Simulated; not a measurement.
# Ba2PbCl6, a composed functional: a self-consistent calculation at fixed positions

Program: an electronic-structure code (development build), plane waves with its own PAW datasets. The cell is a known structure type with other elements put in, at an estimated volume. It was generated, and needn't be a real material.

## Input

Lengths are in Å, energies in eV and positions fractional. Keys for the starting density, mixing and convergence are left out.

```yaml
crystal:
  lattice:
    - [0.0, 5.159492, 5.159492]
    - [5.159492, 0.0, 5.159492]
    - [5.159492, 5.159492, 0.0]
  atoms:
    - { symbol: Ba, position: [0.25, 0.25, 0.25] }
    - { symbol: Ba, position: [0.75, 0.75, 0.75] }
    - { symbol: Pb, position: [0.0, 0.0, 0.0] }
    - { symbol: Cl, position: [0.76, 0.24, 0.24] }
    - { symbol: Cl, position: [0.24, 0.76, 0.24] }
    - { symbol: Cl, position: [0.24, 0.76, 0.76] }
    - { symbol: Cl, position: [0.76, 0.24, 0.76] }
    - { symbol: Cl, position: [0.24, 0.24, 0.76] }
    - { symbol: Cl, position: [0.76, 0.76, 0.24] }
kpoints:
  mp_grid: { grid: [2, 2, 2], shift: [0, 0, 0] }
magnetization:
  spin_polarized: false
scf:
  occupations: { method: gaussian, width: 0.0537 }
hamiltonian:
  pseudopotentials: { kind: paw }
  xc:
    exchange: pbe
    correlation: pbe
    exx: { coeff: 0.28, omega: 0.213 }
basis:
  ecutwfc: 420
```

## Result

The hybrid ran on the mesh above. Its free energy and density were then corrected to a 3×3×3 mesh, by adding the change that a PBE run showed between the two meshes.

- Free energy: -30316.1281 eV per cell, -3368.4587 eV per atom (its zero depends on the PAW datasets)
- Valence electrons: 76
- k-points at the start of the run: 3
- Spin: not polarised

Electrons near each atom are the smooth valence density's integral over a sphere (radii in Å: Ba 1.40, Pb 1.40, Cl 1.28). The spheres may overlap, only waves up to 11 Å⁻¹ are summed, and the values aren't ionic charges.

| Atom | Electrons |
|---|---|
| Ba 1 | 7.21 |
| Ba 2 | 7.21 |
| Pb 3 | 12.42 |
| Cl 4 | 6.30 |
| Cl 5 | 6.30 |
| Cl 6 | 6.30 |
| Cl 7 | 6.30 |
| Cl 8 | 6.30 |
| Cl 9 | 6.30 |

Long-wave Fourier components of the smooth valence density, as its integral over the cell times exp(-iG·r), in electrons:

| h k l | d, Å | Re | Im |
|---|---|---|---|
| 0 0 1 | 5.958 | 13.7 | 0.00 |
| 0 1 0 | 5.958 | 13.7 | 0.00 |
| 1 0 0 | 5.958 | 13.7 | 0.00 |
| 1 1 1 | 5.958 | 13.7 | 0.00 |
| 0 1 1 | 5.160 | 9.85 | 0.00 |
| 1 0 1 | 5.160 | 9.85 | 0.00 |
| 1 1 0 | 5.160 | 9.85 | 0.00 |
| 0 1 -1 | 3.648 | 9.23 | 0.00 |
| 1 0 -1 | 3.648 | 9.23 | 0.00 |
| 1 1 2 | 3.648 | 9.23 | 0.00 |
| 1 2 1 | 3.648 | 9.23 | 0.00 |
| 1 -1 0 | 3.648 | 9.23 | 0.00 |
| 2 1 1 | 3.648 | 9.23 | 0.00 |
| 0 1 2 | 3.111 | 7.30 | 0.00 |

This state isn't known to be the ground state.
